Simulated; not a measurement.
# F6AgSnTi, PBE: a self-consistent calculation at fixed positions

Program: an electronic-structure code (development build), plane waves with its own PAW datasets. The cell is a crystal's, with a point defect. It was generated, and needn't be a real material.

## Input

Lengths are in Å, energies in eV and positions fractional. Keys for the starting density, mixing and convergence are left out.

```yaml
crystal:
  lattice:
    - [5.534457, 0.059363, 0.04595]
    - [-2.637126, 4.906496, -0.028932]
    - [0.085273, -2.949547, 5.264879]
  atoms:
    - { symbol: F, position: [0.246338, 0.835459, 0.72981] }
    - { symbol: F, position: [0.741777, 0.144496, 0.258928] }
    - { symbol: F, position: [0.577747, 0.455075, 0.717546] }
    - { symbol: F, position: [0.4189, 0.572448, 0.285219] }
    - { symbol: F, position: [0.871166, 0.104336, 0.716455] }
    - { symbol: F, position: [0.144423, 0.882091, 0.268853] }
    - { symbol: Ag, position: [0.00164, 0.00077, 0.011106] }
    - { symbol: Sn, position: [0.478148, 0.989779, 0.495217] }
    - { symbol: Ti, position: [0.792987, 0.561948, 0.351698], spin: 1.0 }
kpoints:
  mp_grid: { grid: [4, 4, 4], shift: [0.0, 0.0, 0.0] }
magnetization:
  spin_polarized: true
scf:
  occupations: { method: cold, width: 0.0257 }
hamiltonian:
  pseudopotentials: { kind: paw }
  xc: pbe
total_charge: 2
basis:
  ecutwfc: 420
```

## Result

- Free energy: -20976.9776 eV per cell, -2330.7753 eV per atom (its zero depends on the PAW datasets)
- Energy extrapolated to zero smearing: -20976.9776 eV per cell
- Valence electrons: 85
- k-points at the start of the run: 36
- Spin: collinear
- Total spin moment of the cell: about 1.0 μB

Electrons near each atom are the smooth valence density's integral over a sphere (radii in Å: F 0.96, Ag 1.40, Sn 1.40, Ti 1.40). The spheres may overlap, only waves up to 11 Å⁻¹ are summed, and the values aren't ionic charges. The spin moments are the program's own, from other spheres that don't overlap.

| Atom | Electrons | Spin moment, μB |
|---|---|---|
| F 1 | 6.61 | 0.00 |
| F 2 | 6.66 | -0.02 |
| F 3 | 6.58 | 0.00 |
| F 4 | 6.68 | 0.00 |
| F 5 | 6.57 | -0.01 |
| F 6 | 6.69 | -0.01 |
| Ag 7 | 17.72 | -0.11 |
| Sn 8 | 12.26 | 0.00 |
| Ti 9 | 10.27 | 0.84 |

Long-wave Fourier components of the smooth valence density, as its integral over the cell times exp(-iG·r), in electrons:

| h k l | d, Å | Re | Im |
|---|---|---|---|
| 0 0 1 | 5.260 | -6.45 | -8.81 |
| 1 0 0 | 4.763 | 4.74 | 6.50 |
| 0 1 -1 | 4.619 | 5.63 | -7.52 |
| 1 -1 0 | 4.545 | 4.15 | -8.50 |
| 0 1 0 | 4.301 | 22.1 | 5.71 |
| 1 -1 1 | 4.076 | 20.1 | 5.40 |
| 1 0 -1 | 4.040 | 20.2 | -1.78 |
| 1 0 1 | 3.175 | 24.2 | -4.69 |
| 1 -1 -1 | 3.030 | 21.8 | 3.97 |
| 0 1 -2 | 2.989 | 22.6 | 6.94 |
| 1 1 -1 | 2.866 | 16.2 | 1.76 |
| 1 -2 1 | 2.781 | 7.54 | -2.15 |
| 2 -1 0 | 2.763 | 10.5 | 1.09 |
| 0 1 1 | 2.736 | 11.9 | 0.89 |

This state isn't known to be the ground state.
